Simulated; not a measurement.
# Ni4Sb4Te4, a composed functional: a self-consistent calculation at fixed positions

Program: an electronic-structure code (development build), plane waves with its own PAW datasets. The cell is a known structure type with other elements put in, then strained and with its atoms displaced. It was generated, and needn't be a real material.

## Input

Lengths are in Å, energies in eV and positions fractional. Keys for the starting density, mixing and convergence are left out.

```yaml
crystal:
  lattice:
    - [6.659558, -0.016154, 0.063562]
    - [-0.016154, 6.22924, -0.007304]
    - [0.063562, -0.007304, 6.378228]
  atoms:
    - { symbol: Ni, position: [0.015644, 0.971749, 0.945268] }
    - { symbol: Ni, position: [0.536023, 0.03637, 0.455055] }
    - { symbol: Ni, position: [0.468953, 0.515572, 0.002599] }
    - { symbol: Ni, position: [0.007562, 0.489874, 0.489056] }
    - { symbol: Sb, position: [0.59534, 0.680568, 0.60037] }
    - { symbol: Sb, position: [0.831551, 0.405412, 0.092779] }
    - { symbol: Sb, position: [0.139246, 0.843642, 0.345641] }
    - { symbol: Sb, position: [0.35653, 0.050802, 0.851925] }
    - { symbol: Te, position: [0.398335, 0.38184, 0.350029] }
    - { symbol: Te, position: [0.144392, 0.686172, 0.861745] }
    - { symbol: Te, position: [0.894658, 0.099564, 0.659186] }
    - { symbol: Te, position: [0.575505, 0.87037, 0.109928] }
kpoints:
  mp_grid: { grid: [3, 3, 3], shift: [0.5, 0.0, 0.5] }
magnetization:
  spin_polarized: false
scf:
  occupations: { method: fermi_dirac, width: 0.0346 }
  lower_state_search: "off"
hamiltonian:
  pseudopotentials: { kind: paw }
  xc: { exchange: b88, correlation: pbe }
basis:
  ecutwfc: 420
```

## Result

- Free energy: -77413.0413 eV per cell, -6451.0868 eV per atom (its zero depends on the PAW datasets)
- Energy extrapolated to zero smearing: -77413.0258 eV per cell
- Valence electrons: 196
- k-points at the start of the run: 14
- Spin: not polarised

Electrons near each atom are the smooth valence density's integral over a sphere (radii in Å: Ni 1.38, Sb 1.40, Te 1.40). The spheres may overlap, only waves up to 11 Å⁻¹ are summed, and the values aren't ionic charges.

| Atom | Electrons |
|---|---|
| Ni 1 | 18.60 |
| Ni 2 | 17.84 |
| Ni 3 | 17.84 |
| Ni 4 | 17.40 |
| Sb 5 | 13.10 |
| Sb 6 | 12.98 |
| Sb 7 | 13.03 |
| Sb 8 | 13.37 |
| Te 9 | 14.22 |
| Te 10 | 14.59 |
| Te 11 | 14.29 |
| Te 12 | 14.37 |

Long-wave Fourier components of the smooth valence density, as its integral over the cell times exp(-iG·r), in electrons:

| h k l | d, Å | Re | Im |
|---|---|---|---|
| 1 0 0 | 6.659 | -7.49 | -7.85 |
| 0 0 1 | 6.377 | 4.46 | 1.97 |
| 0 1 0 | 6.229 | 7.77 | 16.2 |
| 1 0 1 | 4.651 | 1.05 | 11.1 |
| 1 0 -1 | 4.561 | -2.41 | -23.3 |
| 1 -1 0 | 4.560 | -8.37 | -0.04 |
| 1 1 0 | 4.538 | 11.3 | 0.70 |
| 0 1 -1 | 4.461 | 6.53 | -4.59 |
| 0 1 1 | 4.451 | -2.39 | 24.9 |
| 1 -1 1 | 3.736 | 18.8 | -0.92 |
| 1 1 1 | 3.718 | 41.9 | -0.10 |
| 1 -1 -1 | 3.683 | 29.5 | -15.4 |
| 1 1 -1 | 3.677 | 29.9 | -21.9 |
| 2 0 0 | 3.329 | 57.8 | -4.37 |

This state isn't known to be the ground state.
